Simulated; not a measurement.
# V2F4, r2SCAN +U: a self-consistent calculation at fixed positions

Program: an electronic-structure code (development build), plane waves with its own PAW datasets. The cell is a known structure type with other elements put in, at an estimated volume. It was generated, and needn't be a real material.

## Input

Lengths are in Å, energies in eV and positions fractional. Keys for the starting density, mixing and convergence are left out.

```yaml
crystal:
  lattice:
    - [4.96032765, 0.0, 0.0]
    - [0.0, 4.96032765, 0.0]
    - [0.0, 0.0, 3.26067969]
  atoms:
    - { symbol: V, position: [0.0, 0.0, 0.0], spin: 3.0 }
    - { symbol: V, position: [0.5, 0.5, 0.5], spin: 3.0 }
    - { symbol: F, position: [0.304, 0.304, 0.0] }
    - { symbol: F, position: [0.696, 0.696, 0.0] }
    - { symbol: F, position: [0.804, 0.196, 0.5] }
    - { symbol: F, position: [0.196, 0.804, 0.5] }
kpoints:
  mp_grid: { grid: [4, 4, 6], shift: [0.5, 0.5, 0.0] }
magnetization:
  spin_polarized: true
scf:
  occupations: { method: gaussian, width: 0.036 }
hamiltonian:
  pseudopotentials: { kind: paw }
  xc: r2scan
  hubbard:
    projectors: all-electron-ortho-atomic
    sites: [{ species: V, l: d, u_eff: 5.37 }]
basis:
  ecutwfc: 500
```

## Result

- Free energy: -9077.4972 eV per cell, -1512.9162 eV per atom (its zero depends on the PAW datasets)
- Energy extrapolated to zero smearing: -9077.4972 eV per cell
- Valence electrons: 54
- k-points at the start of the run: 12
- Spin: collinear
- Total spin moment of the cell: about 6.0 μB

Electrons near each atom are the smooth valence density's integral over a sphere (radii in Å: V 1.40, F 0.96). The spheres may overlap, only waves up to 11 Å⁻¹ are summed, and the values aren't ionic charges. The spin moments are the program's own, from other spheres that don't overlap.

| Atom | Electrons | Spin moment, μB |
|---|---|---|
| V 1 | 11.95 | 2.35 |
| V 2 | 11.95 | 2.35 |
| F 3 | 6.78 | 0.02 |
| F 4 | 6.78 | 0.02 |
| F 5 | 6.78 | 0.02 |
| F 6 | 6.78 | 0.02 |

Long-wave Fourier components of the smooth valence density, as its integral over the cell times exp(-iG·r), in electrons:

| h k l | d, Å | Re | Im |
|---|---|---|---|
| 1 1 0 | 3.507 | 20.8 | 0.00 |
| 1 -1 0 | 3.507 | 20.8 | 0.00 |
| 0 1 1 | 2.725 | 8.65 | 0.00 |
| 0 1 -1 | 2.725 | 8.65 | 0.00 |
| 1 0 1 | 2.725 | 8.65 | 0.00 |
| 1 0 -1 | 2.725 | 8.65 | 0.00 |
| 0 2 0 | 2.480 | -0.67 | 0.00 |
| 2 0 0 | 2.480 | -0.67 | 0.00 |
| 1 1 1 | 2.388 | -16.9 | 0.00 |
| 1 1 -1 | 2.388 | -16.9 | 0.00 |
| 1 -1 1 | 2.388 | 16.9 | 0.00 |
| 1 -1 -1 | 2.388 | 16.9 | 0.00 |
| 1 2 0 | 2.218 | 10.6 | 0.00 |
| 1 -2 0 | 2.218 | -10.6 | 0.00 |

This state isn't known to be the ground state.
